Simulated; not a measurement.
# WHg2Cl6, a composed functional: a self-consistent calculation at fixed positions

Program: an electronic-structure code (development build), plane waves with its own PAW datasets. The cell is a known structure type with other elements put in, then strained and with its atoms displaced. It was generated, and needn't be a real material.

## Input

Lengths are in Å, energies in eV and positions fractional. Keys for the starting density, mixing and convergence are left out.

```yaml
crystal:
  lattice:
    - [-0.024656, 4.874546, 4.642024]
    - [4.732066, -0.046903, 4.664271]
    - [4.686181, 4.850908, -0.001019]
  atoms:
    - { symbol: W, position: [0.00131, 0.983001, 0.028325] }
    - { symbol: Hg, position: [0.222523, 0.273815, 0.268416] }
    - { symbol: Hg, position: [0.733312, 0.760445, 0.779275] }
    - { symbol: Cl, position: [0.217291, 0.770744, 0.785184] }
    - { symbol: Cl, position: [0.777303, 0.229708, 0.802807] }
    - { symbol: Cl, position: [0.747573, 0.252988, 0.256704] }
    - { symbol: Cl, position: [0.226266, 0.772666, 0.249672] }
    - { symbol: Cl, position: [0.717442, 0.750921, 0.268634] }
    - { symbol: Cl, position: [0.253883, 0.267503, 0.756427] }
kpoints:
  mp_grid: { grid: [4, 3, 4], shift: [0.5, 0.5, 0.0] }
magnetization:
  spin_polarized: false
scf:
  occupations: { method: fermi_dirac }
  lower_state_search: "off"
hamiltonian:
  pseudopotentials: { kind: paw }
  xc: { exchange: { b88: 0.11, pbe: 0.89 }, correlation: lyp }
basis:
  ecutwfc: 420
```

## Result

- Free energy: -44475.0704 eV per cell, -4941.6745 eV per atom (its zero depends on the PAW datasets)
- Energy extrapolated to zero smearing: -44475.0310 eV per cell
- Valence electrons: 96
- k-points at the start of the run: 24
- Spin: not polarised

Electrons near each atom are the smooth valence density's integral over a sphere (radii in Å: W 1.40, Hg 1.40, Cl 1.28). The spheres may overlap, only waves up to 11 Å⁻¹ are summed, and the values aren't ionic charges.

| Atom | Electrons |
|---|---|
| W 1 | 12.75 |
| Hg 2 | 18.46 |
| Hg 3 | 18.46 |
| Cl 4 | 6.36 |
| Cl 5 | 6.33 |
| Cl 6 | 6.24 |
| Cl 7 | 6.33 |
| Cl 8 | 6.21 |
| Cl 9 | 6.19 |

Long-wave Fourier components of the smooth valence density, as its integral over the cell times exp(-iG·r), in electrons:

| h k l | d, Å | Re | Im |
|---|---|---|---|
| 0 1 0 | 5.529 | 11.2 | 1.15 |
| 1 0 0 | 5.495 | 13.8 | 0.13 |
| 0 0 1 | 5.460 | 14.5 | -2.53 |
| 1 1 1 | 5.459 | 11.4 | -1.22 |
| 1 0 1 | 4.886 | -11.2 | 0.10 |
| 0 1 1 | 4.721 | -10.7 | 6.47 |
| 1 1 0 | 4.654 | -11.9 | -0.14 |
| 1 -1 0 | 3.420 | 27.2 | 5.50 |
| 0 1 -1 | 3.378 | 27.4 | 2.53 |
| 1 1 2 | 3.370 | 27.3 | -5.93 |
| 2 1 1 | 3.362 | 28.1 | 1.07 |
| 1 2 1 | 3.322 | 26.5 | -5.14 |
| 1 0 -1 | 3.307 | 26.2 | 7.03 |
| 1 -1 1 | 2.941 | 6.98 | -1.19 |

This state isn't known to be the ground state.
